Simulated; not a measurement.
# Ni2Sb2Mn2, PBE: a self-consistent calculation at fixed positions

Program: an electronic-structure code (development build), plane waves with its own PAW datasets. The cell is a crystal's, with a point defect. It was generated, and needn't be a real material.

## Input

Lengths are in Å, energies in eV and positions fractional. Keys for the starting density, mixing and convergence are left out.

```yaml
crystal:
  lattice:
    - [-2.989853, -0.036245, 2.989948]
    - [2.955197, -0.017278, 2.955292]
    - [0.018968, 5.973246, -0.053523]
  atoms:
    - { symbol: Ni, position: [0.008719, 0.99006, 0.493743] }
    - { symbol: Sb, position: [0.48936, 0.50179, 0.988864] }
    - { symbol: Sb, position: [0.982356, 0.988314, 0.99495] }
    - { symbol: Ni, position: [0.476613, 0.505222, 0.495608] }
    - { symbol: Mn, position: [0.024559, 0.487816, 0.240305] }
    - { symbol: Mn, position: [0.488881, 0.019221, 0.742337] }
kpoints:
  mp_grid: { grid: [4, 4, 3], shift: [0.5, 0.0, 0.5] }
magnetization:
  spin_polarized: false
scf:
  occupations: { method: fermi_dirac }
  lower_state_search: "off"
hamiltonian:
  pseudopotentials: { kind: paw }
  xc: pbe
basis:
  ecutwfc: 420
```

## Result

- Free energy: -32442.3589 eV per cell, -5407.0598 eV per atom (its zero depends on the PAW datasets)
- Energy extrapolated to zero smearing: -32442.1437 eV per cell
- Valence electrons: 96
- k-points at the start of the run: 24
- Spin: not polarised

Electrons near each atom are the smooth valence density's integral over a sphere (radii in Å: Ni 1.38, Sb 1.40, Mn 1.40). The spheres may overlap, only waves up to 11 Å⁻¹ are summed, and the values aren't ionic charges.

| Atom | Electrons |
|---|---|
| Ni 1 | 17.36 |
| Sb 2 | 13.40 |
| Sb 3 | 13.39 |
| Ni 4 | 17.38 |
| Mn 5 | 14.80 |
| Mn 6 | 14.82 |

Long-wave Fourier components of the smooth valence density, as its integral over the cell times exp(-iG·r), in electrons:

| h k l | d, Å | Re | Im |
|---|---|---|---|
| 0 0 1 | 5.972 | -7.52 | 0.20 |
| 1 0 0 | 4.228 | -0.02 | -5.41 |
| 0 1 0 | 4.179 | -0.10 | -0.03 |
| 1 0 -1 | 3.479 | 2.13 | 26.3 |
| 0 1 -1 | 3.438 | -1.73 | -22.3 |
| 1 0 1 | 3.423 | 0.03 | -19.5 |
| 0 1 1 | 3.411 | -0.68 | 21.2 |
| 0 0 2 | 2.986 | 23.9 | 1.33 |
| 1 -1 0 | 2.972 | 23.9 | 2.27 |
| 1 1 0 | 2.972 | 23.6 | 5.11 |
| 1 1 -1 | 2.680 | -10.0 | 0.46 |
| 1 -1 -1 | 2.668 | -13.5 | 0.48 |
| 1 -1 1 | 2.654 | -5.50 | 0.23 |
| 1 1 1 | 2.642 | -9.57 | 0.30 |

This state isn't known to be the ground state.
